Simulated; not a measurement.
# I4O8Sr4Bi4NaF11Zr2Pd, a composed functional +U: a self-consistent calculation at fixed positions

Program: an electronic-structure code (development build), plane waves with its own PAW datasets. The cell is a stack of two films. It was generated, and needn't be a real material.

## Input

Lengths are in Å, energies in eV and positions fractional. Keys for the starting density, mixing and convergence are left out.

```yaml
crystal:
  lattice:
    - [5.796555, -0.004797, -0.000387]
    - [2.831922, 6.971184, 0.019353]
    - [-0.001137, 0.047334, 16.963575]
  atoms:
    - { symbol: I, position: [0.627326, 0.257632, 0.204469] }
    - { symbol: I, position: [0.615411, 0.245539, 0.532636] }
    - { symbol: I, position: [0.145852, 0.219912, 0.041615] }
    - { symbol: I, position: [0.150945, 0.22192, 0.365316] }
    - { symbol: O, position: [0.121965, 0.729533, 0.287998] }
    - { symbol: O, position: [0.119159, 0.741716, 0.615613] }
    - { symbol: O, position: [0.645072, 0.729347, 0.127234] }
    - { symbol: O, position: [0.648077, 0.732609, 0.450666] }
    - { symbol: O, position: [0.636228, 0.731437, 0.285334] }
    - { symbol: O, position: [0.629684, 0.738681, 0.611843] }
    - { symbol: O, position: [0.143091, 0.731621, 0.129663] }
    - { symbol: O, position: [0.110278, 0.741333, 0.449616] }
    - { symbol: Sr, position: [0.287778, 0.933916, 0.200872] }
    - { symbol: Sr, position: [0.282857, 0.936319, 0.535305] }
    - { symbol: Sr, position: [0.479037, 0.549927, 0.039013] }
    - { symbol: Sr, position: [0.46944, 0.547524, 0.372648] }
    - { symbol: Bi, position: [0.946451, 0.591852, 0.204715] }
    - { symbol: Bi, position: [0.956024, 0.580912, 0.53071] }
    - { symbol: Bi, position: [0.811444, 0.876495, 0.037205] }
    - { symbol: Bi, position: [0.811621, 0.887241, 0.364384] }
    - { symbol: Na, position: [0.216737, 0.192858, 0.7152] }
    - { symbol: F, position: [0.336733, 0.381602, 0.942045] }
    - { symbol: F, position: [0.905217, 0.788721, 0.792863] }
    - { symbol: F, position: [0.616589, 0.599261, 0.867049] }
    - { symbol: F, position: [0.399537, 0.845105, 0.773268] }
    - { symbol: F, position: [0.853958, 0.316887, 0.967471] }
    - { symbol: Zr, position: [0.617839, 0.328572, 0.867664] }
    - { symbol: Zr, position: [0.625846, 0.862862, 0.868304] }
    - { symbol: Pd, position: [0.214192, 0.68101, 0.703826] }
    - { symbol: F, position: [0.483493, 0.117746, 0.816146] }
    - { symbol: F, position: [0.751917, 0.064184, 0.920242] }
    - { symbol: F, position: [0.381917, 0.442067, 0.779638] }
    - { symbol: F, position: [0.859769, 0.733472, 0.954683] }
    - { symbol: F, position: [0.891884, 0.249278, 0.789366] }
    - { symbol: F, position: [0.347748, 0.924266, 0.939798] }
kpoints:
  mp_grid: { grid: [4, 3, 1], shift: [0.5, 0.5, 0.5] }
magnetization:
  spin_polarized: false
scf:
  occupations: { method: fermi_dirac, width: 0.0273 }
  lower_state_search: "off"
hamiltonian:
  pseudopotentials: { kind: paw }
  xc: { exchange: r2scan, correlation: pbesol }
  hubbard:
    projectors: all-electron-ortho-atomic
    sites: [{ species: Pd, l: d, u_eff: 1.52 }]
basis:
  ecutwfc: 500
```

## Result

- Free energy: -124495.8101 eV per cell, -3557.0231 eV per atom (its zero depends on the PAW datasets)
- Energy extrapolated to zero smearing: -124495.8086 eV per cell
- Valence electrons: 344
- k-points at the start of the run: 6
- Spin: not polarised

Electrons near each atom are the smooth valence density's integral over a sphere (radii in Å: I 1.40, O 0.95, Sr 1.40, Bi 1.40, Na 1.40, F 0.96, Zr 1.40, Pd 1.40). The spheres may overlap, only waves up to 11 Å⁻¹ are summed, and the values aren't ionic charges.

| Atom | Electrons |
|---|---|
| I 1 | 15.17 |
| I 2 | 15.14 |
| I 3 | 15.31 |
| I 4 | 15.17 |
| O 5 | 5.74 |
| O 6 | 6.01 |
| O 7 | 5.74 |
| O 8 | 5.72 |
| O 9 | 5.73 |
| O 10 | 5.54 |
| O 11 | 5.70 |
| O 12 | 5.73 |
| Sr 13 | 8.11 |
| Sr 14 | 8.08 |
| Sr 15 | 8.05 |
| Sr 16 | 8.10 |
| Bi 17 | 12.82 |
| Bi 18 | 12.70 |
| Bi 19 | 13.36 |
| Bi 20 | 12.73 |
| Na 21 | 8.23 |
| F 22 | 6.82 |
| F 23 | 6.78 |
| F 24 | 6.86 |
| F 25 | 6.76 |
| F 26 | 6.86 |
| Zr 27 | 10.50 |
| Zr 28 | 10.76 |
| Pd 29 | 18.06 |
| F 30 | 6.85 |
| F 31 | 6.87 |
| F 32 | 6.82 |
| F 33 | 7.07 |
| F 34 | 6.78 |
| F 35 | 6.79 |

Eigenvalues of the Hubbard occupation matrices (for one spin):

- Pd 29 4d: 0.46 0.97 0.97 0.99 0.99

Long-wave Fourier components of the smooth valence density, as its integral over the cell times exp(-iG·r), in electrons:

| h k l | d, Å | Re | Im |
|---|---|---|---|
| 0 0 1 | 16.963 | 23.4 | 5.65 |
| 0 0 2 | 8.482 | 4.56 | 24.7 |
| 0 1 0 | 6.973 | -2.60 | 32.6 |
| 0 1 1 | 6.462 | 9.19 | -15.4 |
| 0 1 -1 | 6.437 | 7.19 | -17.2 |
| 0 0 3 | 5.654 | -12.5 | 2.67 |
| 0 1 2 | 5.401 | 19.2 | 1.48 |
| 1 0 0 | 5.372 | -6.77 | 9.04 |
| 0 1 -2 | 5.372 | -9.29 | -23.1 |
| 1 1 0 | 5.333 | -10.2 | 20.4 |
| 1 0 -1 | 5.125 | -24.4 | 38.4 |
| 1 0 1 | 5.118 | 1.15 | -2.65 |
| 1 1 1 | 5.090 | -9.57 | 5.67 |
| 1 1 -1 | 5.084 | -0.43 | -18.3 |

This state isn't known to be the ground state.
